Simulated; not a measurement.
# F3Y3Ge2Ni, a composed functional: a self-consistent calculation at fixed positions

Program: an electronic-structure code (development build), plane waves with its own PAW datasets. The cell is a known structure type with other elements put in, at an estimated volume. It was generated, and needn't be a real material.

## Input

Lengths are in Å, energies in eV and positions fractional. Keys for the starting density, mixing and convergence are left out.

```yaml
crystal:
  lattice:
    - [3.420411, 5.924324, 0.0]
    - [-3.420411, 5.924324, 0.0]
    - [0.0, 0.0, 4.092324]
  atoms:
    - { symbol: F, position: [0.2268, 0.7732, 0.5] }
    - { symbol: F, position: [0.7732, 0.0, 0.5] }
    - { symbol: F, position: [0.0, 0.2268, 0.5] }
    - { symbol: "Y", position: [0.5963, 0.4037, 0.0] }
    - { symbol: "Y", position: [0.4037, 0.0, 0.0] }
    - { symbol: "Y", position: [0.0, 0.5963, 0.0] }
    - { symbol: Ge, position: [0.33333, 0.33334, 0.5] }
    - { symbol: Ge, position: [0.66667, 0.66666, 0.5] }
    - { symbol: Ni, position: [0.0, 0.0, 0.0] }
kpoints:
  mp_grid: { grid: [2, 2, 3], shift: [0, 0, 0] }
magnetization:
  spin_polarized: false
scf:
  occupations: { method: gaussian, width: 0.0531 }
hamiltonian:
  pseudopotentials: { kind: paw }
  xc: { exchange: pbe, correlation: pbe, exx: { coeff: 0.262 } }
basis:
  ecutwfc: 420
```

## Result

The hybrid ran on the mesh above. Its free energy and density were then corrected to a 3×3×5 mesh, by adding the change that a PBE run showed between the two meshes.

- Free energy: -28405.9065 eV per cell, -3156.2118 eV per atom (its zero depends on the PAW datasets)
- Valence electrons: 100
- k-points at the start of the run: 4
- Spin: not polarised

Electrons near each atom are the smooth valence density's integral over a sphere (radii in Å: F 0.96, Y 1.40, Ge 1.40, Ni 1.38). The spheres may overlap, only waves up to 11 Å⁻¹ are summed, and the values aren't ionic charges.

| Atom | Electrons |
|---|---|
| F 1 | 6.65 |
| F 2 | 6.65 |
| F 3 | 6.65 |
| Y 4 | 8.79 |
| Y 5 | 8.79 |
| Y 6 | 8.79 |
| Ge 7 | 12.95 |
| Ge 8 | 12.95 |
| Ni 9 | 17.15 |

Long-wave Fourier components of the smooth valence density, as its integral over the cell times exp(-iG·r), in electrons:

| h k l | d, Å | Re | Im |
|---|---|---|---|
| 1 1 0 | 5.924 | 6.96 | 0.00 |
| 0 1 0 | 5.924 | 6.96 | 0.00 |
| 1 0 0 | 5.924 | 6.96 | 0.00 |
| 0 0 1 | 4.092 | -5.27 | 0.00 |
| 1 2 0 | 3.420 | 23.9 | -2.58 |
| 2 1 0 | 3.420 | 23.9 | 2.58 |
| 1 -1 0 | 3.420 | 23.9 | -2.58 |
| 1 1 1 | 3.367 | 13.4 | 0.00 |
| 1 1 -1 | 3.367 | 13.4 | 0.00 |
| 0 1 1 | 3.367 | 13.4 | 0.00 |
| 0 1 -1 | 3.367 | 13.4 | 0.00 |
| 1 0 1 | 3.367 | 13.4 | 0.00 |
| 1 0 -1 | 3.367 | 13.4 | 0.00 |
| 2 2 0 | 2.962 | 7.72 | 0.00 |

This state isn't known to be the ground state.
